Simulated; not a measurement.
# Ni, HSE06: a self-consistent calculation at fixed positions

Program: an electronic-structure code (development build), plane waves with its own PAW datasets. The cell is a known structure type with other elements put in, at an estimated volume. It was generated, and needn't be a real material.

## Input

Lengths are in Å, energies in eV and positions fractional. Keys for the starting density, mixing and convergence are left out.

```yaml
crystal:
  lattice:
    - [0.0, 1.766304, 1.766304]
    - [1.766304, 0.0, 1.766304]
    - [1.766304, 1.766304, 0.0]
  atoms:
    - { symbol: Ni, position: [0.0, 0.0, 0.0], spin: 2.0 }
kpoints:
  mp_grid: { grid: [9, 9, 9], shift: [0, 0, 0] }
magnetization:
  spin_polarized: true
scf:
  occupations: { method: methfessel_paxton, width: 0.0932 }
hamiltonian:
  pseudopotentials: { kind: paw }
  xc: hse06
basis:
  ecutwfc: 420
```

## Result

- Free energy: -5837.7875 eV per cell, -5837.7875 eV per atom (its zero depends on the PAW datasets)
- Energy extrapolated to zero smearing: -5837.7874 eV per cell
- Valence electrons: 18
- k-points at the start of the run: 35
- Spin: collinear
- Total spin moment of the cell: about 0.9 μB

Electrons near each atom are the smooth valence density's integral over a sphere (radii in Å: Ni 1.38). The spheres may overlap, only waves up to 11 Å⁻¹ are summed, and the values aren't ionic charges. The spin moments are the program's own, from other spheres that don't overlap.

| Atom | Electrons | Spin moment, μB |
|---|---|---|
| Ni 1 | 17.95 | 0.93 |

Long-wave Fourier components of the smooth valence density, as its integral over the cell times exp(-iG·r), in electrons:

| h k l | d, Å | Re | Im |
|---|---|---|---|
| 0 1 0 | 2.040 | 10.7 | 0.00 |
| 1 0 0 | 2.040 | 10.7 | 0.00 |
| 1 1 1 | 2.040 | 10.7 | 0.00 |
| 0 0 1 | 2.040 | 10.7 | 0.00 |
| 1 1 0 | 1.766 | 9.50 | 0.00 |
| 0 1 1 | 1.766 | 9.31 | 0.00 |
| 1 0 1 | 1.766 | 9.31 | 0.00 |
| 0 1 -1 | 1.249 | 6.13 | 0.00 |
| 1 0 -1 | 1.249 | 6.13 | 0.00 |
| 1 2 1 | 1.249 | 6.13 | 0.00 |
| 1 -1 0 | 1.249 | 5.94 | 0.00 |
| 2 1 1 | 1.249 | 6.13 | 0.00 |
| 1 1 2 | 1.249 | 5.94 | 0.00 |
| 0 2 1 | 1.065 | 4.40 | 0.00 |

This state isn't known to be the ground state.
